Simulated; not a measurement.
# Li4Be2Si2O8, r2SCAN: a self-consistent calculation at fixed positions

Program: an electronic-structure code (development build), plane waves with its own PAW datasets. The cell is strained, with displaced atoms. It was generated, and needn't be a real material.

## Input

Lengths are in Å, energies in eV and positions fractional. Keys for the starting density, mixing and convergence are left out.

```yaml
crystal:
  lattice:
    - [4.689162, -0.128813, -0.003949]
    - [-0.136244, 4.836231, 0.125817]
    - [-0.040552, 0.156779, 6.013784]
  atoms:
    - { symbol: Li, position: [0.987437, 0.140102, 0.577903] }
    - { symbol: Li, position: [0.496884, 0.847175, 0.067312] }
    - { symbol: Li, position: [0.546465, 0.314747, 0.761911] }
    - { symbol: Li, position: [0.978923, 0.723131, 0.246855] }
    - { symbol: Be, position: [0.518503, 0.317451, 0.218361] }
    - { symbol: Be, position: [0.043327, 0.675232, 0.758925] }
    - { symbol: Si, position: [0.954523, 0.173178, 0.995047] }
    - { symbol: Si, position: [0.507001, 0.838956, 0.504105] }
    - { symbol: O, position: [0.366986, 0.1424, 0.046986] }
    - { symbol: O, position: [0.847799, 0.847104, 0.576486] }
    - { symbol: O, position: [0.425061, 0.153708, 0.456064] }
    - { symbol: O, position: [0.900493, 0.819109, 0.923298] }
    - { symbol: O, position: [0.419405, 0.648102, 0.265427] }
    - { symbol: O, position: [0.907403, 0.351083, 0.762281] }
    - { symbol: O, position: [0.883689, 0.334883, 0.203218] }
    - { symbol: O, position: [0.343005, 0.66007, 0.730406] }
kpoints:
  mp_grid: { grid: [4, 4, 3], shift: [0.0, 0.5, 0.5] }
magnetization:
  spin_polarized: false
scf:
  occupations: { method: fermi_dirac }
  lower_state_search: "off"
hamiltonian:
  pseudopotentials: { kind: paw }
  xc: r2scan
basis:
  ecutwfc: 500
```

## Result

- Free energy: -6850.6483 eV per cell, -428.1655 eV per atom (its zero depends on the PAW datasets)
- Energy extrapolated to zero smearing: -6850.6483 eV per cell
- Valence electrons: 72
- k-points at the start of the run: 24
- Spin: not polarised

Electrons near each atom are the smooth valence density's integral over a sphere (radii in Å: Li 1.40, Be 1.31, Si 1.40, O 0.95). The spheres may overlap, only waves up to 11 Å⁻¹ are summed, and the values aren't ionic charges.

| Atom | Electrons |
|---|---|
| Li 1 | 5.83 |
| Li 2 | 6.09 |
| Li 3 | 4.23 |
| Li 4 | 3.34 |
| Be 5 | 4.46 |
| Be 6 | 6.25 |
| Si 7 | 6.19 |
| Si 8 | 6.38 |
| O 9 | 5.89 |
| O 10 | 6.00 |
| O 11 | 5.93 |
| O 12 | 5.91 |
| O 13 | 5.88 |
| O 14 | 6.02 |
| O 15 | 5.93 |
| O 16 | 5.94 |

Long-wave Fourier components of the smooth valence density, as the integral over the cell of the density times exp(-iG·r), in electrons:

| h k l | d, Å | Re | Im |
|---|---|---|---|
| 0 0 1 | 6.008 | 1.44 | 2.65 |
| 0 1 0 | 4.826 | 2.46 | 0.79 |
| 1 0 0 | 4.684 | -0.25 | 2.12 |
| 0 1 1 | 3.861 | -3.89 | -1.71 |
| 1 0 -1 | 3.704 | 6.22 | -7.42 |
| 1 0 1 | 3.684 | 0.16 | 6.77 |
| 0 1 -1 | 3.671 | 1.46 | -1.59 |
| 1 -1 0 | 3.458 | -1.87 | 0.91 |
| 1 1 0 | 3.272 | -0.43 | -0.08 |
| 1 -1 -1 | 3.052 | -0.36 | -4.77 |
| 0 0 2 | 3.004 | -4.90 | -5.16 |
| 1 -1 1 | 2.945 | -3.76 | -0.52 |
| 1 1 1 | 2.912 | -6.14 | 0.04 |
| 1 1 -1 | 2.836 | 2.90 | -6.20 |

This state isn't known to be the ground state.
